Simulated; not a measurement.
# U12Fe2, r2SCAN: a self-consistent calculation at fixed positions

Program: an electronic-structure code (development build), plane waves with its own PAW datasets. The cell matches entry 1522011 of the Crystallography Open Database, at 1.000 times its volume per atom.

## Input

Lengths are in Å, energies in eV and positions fractional. Keys for the starting density, mixing and convergence are left out.

```yaml
crystal:
  lattice:
    - [-5.14315, 5.14315, 2.6205]
    - [5.14315, -5.14315, 2.6205]
    - [5.14315, 5.14315, -2.6205]
  atoms:
    - { symbol: U, position: [0.1032, 0.214, 0.3172] }
    - { symbol: U, position: [0.214, 0.8968, 0.1108] }
    - { symbol: U, position: [0.8968, 0.786, 0.6828] }
    - { symbol: U, position: [0.786, 0.1032, 0.8892] }
    - { symbol: U, position: [0.3968, 0.714, 0.1108] }
    - { symbol: U, position: [0.286, 0.3968, 0.6828] }
    - { symbol: U, position: [0.6032, 0.286, 0.8892] }
    - { symbol: U, position: [0.714, 0.6032, 0.3172] }
    - { symbol: U, position: [0.9053, 0.4053, 0.3106] }
    - { symbol: U, position: [0.4053, 0.0947, 0.5] }
    - { symbol: U, position: [0.0947, 0.5947, 0.6894] }
    - { symbol: U, position: [0.5947, 0.9053, 0.5] }
    - { symbol: Fe, position: [0.25, 0.25, 0.0] }
    - { symbol: Fe, position: [0.75, 0.75, 0.0] }
kpoints:
  mp_grid: { grid: [4, 4, 3], shift: [0.5, 0.5, 0.5] }
magnetization:
  spin_polarized: false
scf:
  occupations: { method: fermi_dirac }
  lower_state_search: standard
hamiltonian:
  pseudopotentials: { kind: paw }
  xc: r2scan
basis:
  ecutwfc: 500
```

## Result

- Free energy: -178159.6105 eV per cell, -12725.6865 eV per atom (its zero depends on the PAW datasets)
- Energy extrapolated to zero smearing: -178159.0730 eV per cell
- Valence electrons: 200
- k-points at the start of the run: 16
- Spin: not polarised

Electrons near each atom are the smooth valence density's integral over a sphere (radii in Å: U 1.40, Fe 1.40). The spheres may overlap, only waves up to 11 Å⁻¹ are summed, and the values aren't ionic charges.

| Atom | Electrons |
|---|---|
| U 1 | 11.42 |
| U 2 | 11.42 |
| U 3 | 11.42 |
| U 4 | 11.42 |
| U 5 | 11.42 |
| U 6 | 11.42 |
| U 7 | 11.42 |
| U 8 | 11.42 |
| U 9 | 11.44 |
| U 10 | 11.44 |
| U 11 | 11.44 |
| U 12 | 11.44 |
| Fe 13 | 16.31 |
| Fe 14 | 16.31 |

Long-wave Fourier components of the smooth valence density, as the integral over the cell of the density times exp(-iG·r), in electrons:

| h k l | d, Å | Re | Im |
|---|---|---|---|
| 0 0 1 | 7.274 | 14.5 | 0.00 |
| 1 -1 0 | 7.274 | 14.5 | 0.00 |
| 1 -1 1 | 5.143 | 18.0 | 0.00 |
| 1 -1 -1 | 5.143 | 18.0 | 0.00 |
| 0 0 2 | 3.637 | 15.4 | 0.00 |
| 2 -2 0 | 3.637 | 15.3 | 0.00 |
| 0 1 1 | 3.457 | 4.34 | 0.00 |
| 0 1 -2 | 3.457 | -4.34 | 0.00 |
| 1 0 1 | 3.457 | -4.34 | 0.00 |
| 1 0 -2 | 3.457 | 4.34 | 0.00 |
| 1 -2 0 | 3.457 | -4.34 | 0.00 |
| 1 -2 1 | 3.457 | 4.34 | 0.00 |
| 2 -1 0 | 3.457 | 4.34 | 0.00 |
| 2 -1 -1 | 3.457 | -4.34 | 0.00 |

This state isn't known to be the ground state. Spin polarisation was switched off, and a magnetic state may lie much lower.
